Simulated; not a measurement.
# SnTeMgPt, r2SCAN: a self-consistent calculation at fixed positions

Program: an electronic-structure code (development build), plane waves with its own PAW datasets. The cell is a known structure type with other elements put in, then strained and with its atoms displaced. It was generated, and needn't be a real material.

## Input

Lengths are in Å, energies in eV and positions fractional. Keys for the starting density, mixing and convergence are left out.

```yaml
crystal:
  lattice:
    - [0.007514, 3.617198, 3.589997]
    - [3.628348, 0.000627, 3.596884]
    - [3.607524, 3.603261, 0.021452]
  atoms:
    - { symbol: Sn, position: [0.003868, 0.005764, 0.999437] }
    - { symbol: Te, position: [0.762193, 0.736923, 0.676754] }
    - { symbol: Mg, position: [0.534548, 0.581121, 0.398653] }
    - { symbol: Pt, position: [0.236784, 0.370673, 0.199317] }
kpoints:
  mp_grid: { grid: [4, 4, 4], shift: [0.0, 0.5, 0.5] }
magnetization:
  spin_polarized: false
scf:
  occupations: { method: fermi_dirac }
  lower_state_search: "off"
hamiltonian:
  pseudopotentials: { kind: paw }
  xc: r2scan
basis:
  ecutwfc: 500
```

## Result

- Free energy: -27496.3831 eV per cell, -6874.0958 eV per atom (its zero depends on the PAW datasets)
- Energy extrapolated to zero smearing: -27496.3655 eV per cell
- Valence electrons: 58
- k-points at the start of the run: 32
- Spin: not polarised

Electrons near each atom are the smooth valence density's integral over a sphere (radii in Å: Sn 1.40, Te 1.40, Mg 1.40, Pt 1.40). The spheres may overlap, only waves up to 11 Å⁻¹ are summed, and the values aren't ionic charges.

| Atom | Electrons |
|---|---|
| Sn 1 | 12.21 |
| Te 2 | 14.15 |
| Mg 3 | 8.77 |
| Pt 4 | 16.91 |

Long-wave Fourier components of the smooth valence density, as its integral over the cell times exp(-iG·r), in electrons:

| h k l | d, Å | Re | Im |
|---|---|---|---|
| 1 1 1 | 4.171 | 12.4 | 2.57 |
| 0 1 0 | 4.170 | -7.25 | 5.25 |
| 1 0 0 | 4.159 | 4.48 | -0.51 |
| 0 0 1 | 4.138 | 2.88 | -7.22 |
| 0 1 1 | 3.614 | -3.90 | 0.48 |
| 1 0 1 | 3.610 | -5.45 | -6.16 |
| 1 1 0 | 3.583 | -5.73 | 2.21 |
| 1 -1 0 | 2.559 | 27.3 | 7.61 |
| 1 2 1 | 2.554 | 23.1 | -8.44 |
| 1 1 2 | 2.549 | 26.4 | 9.06 |
| 2 1 1 | 2.548 | 29.3 | -1.97 |
| 0 1 -1 | 2.538 | 21.3 | -17.2 |
| 1 0 -1 | 2.534 | 26.9 | -11.3 |
| 0 2 1 | 2.183 | 11.0 | -0.96 |

This state isn't known to be the ground state.
